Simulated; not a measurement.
# SmTe, r2SCAN: a self-consistent calculation at fixed positions

Program: an electronic-structure code (development build), plane waves with its own PAW datasets. The cell is a known structure type with other elements put in, then strained and with its atoms displaced. It was generated, and needn't be a real material.

## Input

Lengths are in Å, energies in eV and positions fractional. Keys for the starting density, mixing and convergence are left out.

```yaml
crystal:
  lattice:
    - [2.000436, 3.455352, 0.004338]
    - [-2.07329, 3.497414, -0.023242]
    - [0.028305, -0.011202, 4.14788]
  atoms:
    - { symbol: Sm, position: [0.341381, 0.381628, 0.529841] }
    - { symbol: Te, position: [0.946559, 0.061026, 0.03061] }
kpoints:
  mp_grid: { grid: [5, 5, 4], shift: [0.5, 0.0, 0.0] }
magnetization:
  spin_polarized: true
scf:
  occupations: { method: fermi_dirac }
hamiltonian:
  pseudopotentials: { kind: paw }
  xc: r2scan
basis:
  ecutwfc: 500
```

## Result

- Free energy: -15256.1578 eV per cell, -7628.0789 eV per atom (its zero depends on the PAW datasets)
- Energy extrapolated to zero smearing: -15256.1169 eV per cell
- Valence electrons: 32
- k-points at the start of the run: 51
- Spin: collinear
- Total spin moment of the cell: about 6.0 μB

Electrons near each atom are the smooth valence density's integral over a sphere (radii in Å: Sm 1.40, Te 1.40). The spheres may overlap, only waves up to 11 Å⁻¹ are summed, and the values aren't ionic charges. The spin moments are the program's own, from other spheres that don't overlap.

| Atom | Electrons | Spin moment, μB |
|---|---|---|
| Sm 1 | 13.82 | 5.69 |
| Te 2 | 14.37 | -0.07 |

Long-wave Fourier components of the smooth valence density, as the integral over the cell of the density times exp(-iG·r), in electrons:

| h k l | d, Å | Re | Im |
|---|---|---|---|
| 0 0 1 | 4.148 | 0.77 | -0.21 |
| 0 1 0 | 3.546 | 2.60 | -10.9 |
| 1 0 0 | 3.483 | 4.67 | -4.86 |
| 1 1 0 | 3.476 | 8.97 | 9.34 |
| 0 1 -1 | 2.715 | 13.1 | 4.77 |
| 1 0 1 | 2.679 | 13.7 | 6.91 |
| 0 1 1 | 2.676 | 13.7 | -0.42 |
| 1 1 -1 | 2.671 | 11.0 | -6.11 |
| 1 1 1 | 2.657 | 7.97 | -9.75 |
| 1 0 -1 | 2.655 | 10.1 | 11.4 |
| 0 0 2 | 2.074 | 10.9 | -4.34 |
| 1 -1 0 | 2.036 | 9.75 | 5.34 |
| 1 2 0 | 2.032 | 9.80 | -5.83 |
| 2 1 0 | 1.996 | 10.5 | -0.36 |

This state isn't known to be the ground state. An open f shell has many self-consistent states, and a run often ends in a higher one.
